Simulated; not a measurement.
# FTiPt, PBE with spin-orbit coupling: a self-consistent calculation at fixed positions

Program: an electronic-structure code (development build), plane waves with its own PAW datasets. The cell is a known structure type with other elements put in, then strained and with its atoms displaced. It was generated, and needn't be a real material.

## Input

Lengths are in Å, energies in eV and positions fractional. Keys for the starting density, mixing and convergence are left out.

```yaml
crystal:
  lattice:
    - [-0.008114, 2.718572, 2.722113]
    - [2.719372, -0.006741, 2.720739]
    - [2.725203, 2.72303, -0.012572]
  atoms:
    - { symbol: F, position: [0.501266, 0.495667, 0.565534] }
    - { symbol: Ti, position: [0.954143, 0.03392, 0.990329], spin: 1, spin_axis: [0.70738, 0.70682, -0.00326] }
    - { symbol: Pt, position: [0.238022, 0.220647, 0.251307] }
kpoints:
  mp_grid: { grid: [6, 6, 6], shift: [0.0, 0.0, 0.0] }
magnetization:
  noncollinear: true
  spin_orbit: true
scf:
  occupations: { method: fermi_dirac }
hamiltonian:
  pseudopotentials: { kind: paw_fr }
  xc: pbe
basis:
  ecutwfc: 420
```

## Result

- Free energy: -15863.3022 eV per cell, -5287.7674 eV per atom (its zero depends on the PAW datasets)
- Energy extrapolated to zero smearing: -15863.2639 eV per cell
- Valence electrons: 37
- k-points at the start of the run: 216
- Spin: spinor wavefunctions, with every site's spin moment under 0.01 μB

Electrons near each atom are the smooth valence density's integral over a sphere (radii in Å: F 0.96, Ti 1.40, Pt 1.40). The spheres may overlap, only waves up to 11 Å⁻¹ are summed, and the values aren't ionic charges.

| Atom | Electrons |
|---|---|
| F 1 | 6.72 |
| Ti 2 | 11.63 |
| Pt 3 | 17.52 |

Long-wave Fourier components of the smooth valence density, as its integral over the cell times exp(-iG·r), in electrons:

| h k l | d, Å | Re | Im |
|---|---|---|---|
| 0 0 1 | 3.157 | 2.42 | -8.75 |
| 1 0 0 | 3.150 | 2.63 | -9.17 |
| 0 1 0 | 3.148 | 4.01 | -12.9 |
| 1 1 1 | 3.137 | -0.39 | 14.1 |
| 1 1 0 | 2.728 | 2.32 | -1.91 |
| 0 1 1 | 2.726 | 1.72 | -4.62 |
| 1 0 1 | 2.724 | 1.17 | -0.38 |
| 1 0 -1 | 1.933 | 14.0 | 3.04 |
| 0 1 -1 | 1.931 | 13.9 | 1.50 |
| 1 -1 0 | 1.928 | 13.8 | 1.45 |
| 1 1 2 | 1.926 | 12.9 | -0.39 |
| 2 1 1 | 1.924 | 13.3 | 2.32 |
| 1 2 1 | 1.923 | 13.6 | 0.81 |
| 1 1 -1 | 1.649 | 1.81 | -5.33 |

This state isn't known to be the ground state.
